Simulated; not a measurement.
# PtMn3, PBEsol: a self-consistent calculation at fixed positions

Program: an electronic-structure code (development build), plane waves with its own PAW datasets. The cell is a known structure type with other elements put in, at an estimated volume, with no exact symmetry. It was generated, and needn't be a real material.

## Input

Lengths are in Å, energies in eV and positions fractional. Keys for the starting density, mixing and convergence are left out.

```yaml
crystal:
  lattice:
    - [3.834598, -0.164385, 0.100673]
    - [-0.164385, 3.949809, 0.033405]
    - [0.100673, 0.033405, 3.887067]
  atoms:
    - { symbol: Pt, position: [0.024525, 0.002385, 0.012388] }
    - { symbol: Mn, position: [0.001297, 0.50719, 0.491708], spin: 4.4, spin_axis: [-0.91974, 0.33476, 0.20496] }
    - { symbol: Mn, position: [0.510361, 0.996063, 0.494475], spin: 4.4, spin_axis: [-0.0231, 0.96552, 0.2593] }
    - { symbol: Mn, position: [0.509553, 0.499819, 0.003802], spin: 4.4, spin_axis: [0.14714, 0.83563, -0.52922] }
kpoints:
  mp_grid: { grid: [5, 5, 5], shift: [0.0, 0.0, 0.0] }
magnetization:
  noncollinear: true
  spin_orbit: false
scf:
  occupations: { method: fermi_dirac }
hamiltonian:
  pseudopotentials: { kind: paw }
  xc: pbesol
basis:
  ecutwfc: 420
```

## Result

The moments were held by a constraint that the input above leaves out: spin_locking {"lock_directions": true}.

- Free energy: -23989.6117 eV per cell, -5997.4029 eV per atom (its zero depends on the PAW datasets)
- Energy extrapolated to zero smearing: -23989.5324 eV per cell
- Valence electrons: 63
- k-points at the start of the run: 125
- Spin: spinor wavefunctions
- Total spin moment of the cell: about (-2.7, 7.2, -0.2) μB

Electrons near each atom are the smooth valence density's integral over a sphere (radii in Å: Pt 1.40, Mn 1.40). The spheres may overlap, only waves up to 11 Å⁻¹ are summed, and the values aren't ionic charges. The spin moments are the program's own, under a smooth weight round each atom that overlaps its neighbours', so an atom can show some of a neighbour's spin and they needn't add up to the total.

| Atom | Electrons | Spin moment (x, y, z), μB |
|---|---|---|
| Pt 1 | 17.07 | -0.05, 0.17, -0.01 |
| Mn 2 | 14.40 | -2.77, 1.04, 0.61 |
| Mn 3 | 14.42 | -0.08, 2.90, 0.77 |
| Mn 4 | 14.41 | 0.43, 2.55, -1.60 |

Long-wave Fourier components of the smooth valence density, as the integral over the cell of the density times exp(-iG·r), in electrons:

| h k l | d, Å | Re | Im |
|---|---|---|---|
| 0 1 0 | 3.938 | 1.37 | 0.62 |
| 0 0 1 | 3.882 | 1.29 | -2.35 |
| 1 0 0 | 3.820 | 1.15 | -0.63 |
| 1 -1 0 | 2.867 | 0.22 | -1.53 |
| 1 0 1 | 2.799 | -0.02 | -2.24 |
| 0 1 1 | 2.794 | 0.18 | -1.24 |
| 0 1 -1 | 2.737 | 0.06 | -0.48 |
| 1 0 -1 | 2.653 | -0.04 | -0.76 |
| 1 1 0 | 2.633 | -0.15 | -1.26 |
| 1 -1 1 | 2.334 | 33.6 | -2.17 |
| 1 -1 -1 | 2.279 | 33.0 | -1.97 |
| 1 1 1 | 2.232 | 32.1 | -2.58 |
| 1 1 -1 | 2.130 | 30.7 | -2.34 |
| 0 2 0 | 1.969 | 28.2 | -0.47 |
